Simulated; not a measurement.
# O6La2V2, PBE: a self-consistent calculation at fixed positions

Program: an electronic-structure code (development build), plane waves with its own PAW datasets. The cell matches entry 4124856 of the Crystallography Open Database, at 1.020 times its volume per atom.

## Input

Lengths are in Å, energies in eV and positions fractional. Keys for the starting density, mixing and convergence are left out.

```yaml
crystal:
  lattice:
    - [3.93584794, 3.93584794, 0.0]
    - [3.93584794, -3.93584794, 0.0]
    - [0.0, 0.0, 3.93584794]
  atoms:
    - { symbol: O, position: [0.0, 0.5, 0.0] }
    - { symbol: O, position: [0.5, 0.0, 0.0] }
    - { symbol: O, position: [0.25, 0.75, 0.5] }
    - { symbol: O, position: [0.75, 0.25, 0.5] }
    - { symbol: O, position: [0.25, 0.25, 0.5] }
    - { symbol: O, position: [0.75, 0.75, 0.5] }
    - { symbol: La, position: [0.0, 0.0, 0.0] }
    - { symbol: La, position: [0.5, 0.5, 0.0] }
    - { symbol: V, position: [0.0, 0.5, 0.5] }
    - { symbol: V, position: [0.5, 0.0, 0.5] }
  symmetry: { detect: false, time_reversal: true }
kpoints:
  mp_grid: { grid: [3, 3, 5], shift: [0.5, 0.5, 0.0] }
magnetization:
  spin_polarized: true
scf:
  occupations: { method: fermi_dirac, width: 0.0335 }
  lower_state_search: "off"
hamiltonian:
  pseudopotentials: { kind: paw }
  xc: pbe
basis:
  ecutwfc: 420
```

## Result

- Free energy: -21743.5951 eV per cell, -2174.3595 eV per atom (its zero depends on the PAW datasets)
- Energy extrapolated to zero smearing: -21743.5897 eV per cell
- Valence electrons: 84
- k-points at the start of the run: 23
- Spin: collinear
- Total spin moment of the cell: about 0.0 μB

Electrons near each atom are the smooth valence density's integral over a sphere (radii in Å: O 0.95, La 1.40, V 1.40). The spheres may overlap, only waves up to 11 Å⁻¹ are summed, and the values aren't ionic charges. The spin moments are the program's own, from other spheres that don't overlap.

| Atom | Electrons | Spin moment, μB |
|---|---|---|
| O 1 | 5.71 | 0.03 |
| O 2 | 5.71 | -0.03 |
| O 3 | 5.71 | 0.00 |
| O 4 | 5.71 | 0.00 |
| O 5 | 5.71 | 0.00 |
| O 6 | 5.71 | 0.00 |
| La 7 | 8.10 | 0.00 |
| La 8 | 8.10 | 0.00 |
| V 9 | 13.23 | -1.15 |
| V 10 | 13.23 | 1.15 |

Long-wave Fourier components of the smooth valence density, as the integral over the cell of the density times exp(-iG·r), in electrons:

| h k l | d, Å | Re | Im |
|---|---|---|---|
| 0 0 1 | 3.936 | -18.2 | 0.00 |
| 1 1 0 | 3.936 | -18.1 | 0.00 |
| 1 -1 0 | 3.936 | -18.1 | 0.00 |
| 0 2 0 | 2.783 | 14.1 | 0.00 |
| 1 1 1 | 2.783 | 14.1 | 0.00 |
| 1 1 -1 | 2.783 | 14.1 | 0.00 |
| 1 -1 1 | 2.783 | 14.1 | 0.00 |
| 1 -1 -1 | 2.783 | 14.1 | 0.00 |
| 2 0 0 | 2.783 | 14.1 | 0.00 |
| 0 2 1 | 2.272 | 12.6 | 0.00 |
| 0 2 -1 | 2.272 | 12.6 | 0.00 |
| 2 0 1 | 2.272 | 12.6 | 0.00 |
| 2 0 -1 | 2.272 | 12.6 | 0.00 |
| 0 0 2 | 1.968 | 31.6 | 0.00 |

This state isn't known to be the ground state.
